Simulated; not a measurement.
# Fe2K2S4, r2SCAN: a self-consistent calculation at fixed positions

Program: an electronic-structure code (development build), plane waves with its own PAW datasets. The cell is strained, with displaced atoms. It was generated, and needn't be a real material.

## Input

Lengths are in Å, energies in eV and positions fractional. Keys for the starting density, mixing and convergence are left out.

```yaml
crystal:
  lattice:
    - [3.50652, 5.644143, -0.032312]
    - [3.498058, -5.638854, 0.039748]
    - [2.099987, 0.033178, -5.048224]
  atoms:
    - { symbol: Fe, position: [0.03206, 0.029465, 0.75581] }
    - { symbol: Fe, position: [0.013882, 0.007562, 0.259264] }
    - { symbol: K, position: [0.360403, 0.614585, 0.803042] }
    - { symbol: K, position: [0.639927, 0.395487, 0.194688] }
    - { symbol: S, position: [0.357805, 0.096887, 0.848695] }
    - { symbol: S, position: [0.922644, 0.70895, 0.653547] }
    - { symbol: S, position: [0.726237, 0.935075, 0.134762] }
    - { symbol: S, position: [0.077553, 0.274221, 0.36393] }
kpoints:
  mp_grid: { grid: [3, 3, 4], shift: [0.0, 0.5, 0.0] }
magnetization:
  spin_polarized: false
scf:
  occupations: { method: fermi_dirac, width: 0.0869 }
  lower_state_search: "off"
hamiltonian:
  pseudopotentials: { kind: paw }
  xc: r2scan
basis:
  ecutwfc: 500
```

## Result

- Free energy: -15683.7413 eV per cell, -1960.4677 eV per atom (its zero depends on the PAW datasets)
- Energy extrapolated to zero smearing: -15683.6315 eV per cell
- Valence electrons: 74
- k-points at the start of the run: 19
- Spin: not polarised

Electrons near each atom are the smooth valence density's integral over a sphere (radii in Å: Fe 1.40, K 1.40, S 1.32). The spheres may overlap, only waves up to 11 Å⁻¹ are summed, and the values aren't ionic charges.

| Atom | Electrons |
|---|---|
| Fe 1 | 16.00 |
| Fe 2 | 16.50 |
| K 3 | 7.83 |
| K 4 | 7.84 |
| S 5 | 5.27 |
| S 6 | 5.37 |
| S 7 | 5.45 |
| S 8 | 5.81 |

Long-wave Fourier components of the smooth valence density, as its integral over the cell times exp(-iG·r), in electrons:

| h k l | d, Å | Re | Im |
|---|---|---|---|
| 1 -1 0 | 5.641 | 32.3 | -1.22 |
| 0 1 0 | 5.621 | 23.6 | -3.87 |
| 1 0 0 | 5.604 | 23.7 | -3.09 |
| 0 0 1 | 5.050 | 4.46 | 0.74 |
| 1 0 1 | 4.605 | 4.16 | -0.62 |
| 0 1 1 | 4.571 | -7.47 | -0.41 |
| 1 -1 1 | 3.787 | -1.52 | -1.52 |
| 1 -1 -1 | 3.739 | -0.43 | 1.36 |
| 1 1 1 | 3.374 | 2.81 | -0.87 |
| 0 1 -1 | 3.264 | 8.19 | 0.45 |
| 1 -2 0 | 3.256 | 27.8 | 3.07 |
| 2 -1 0 | 3.247 | 30.5 | -1.54 |
| 1 0 -1 | 3.245 | -18.2 | 1.98 |
| 1 1 0 | 3.235 | 25.1 | -4.92 |

This state isn't known to be the ground state.
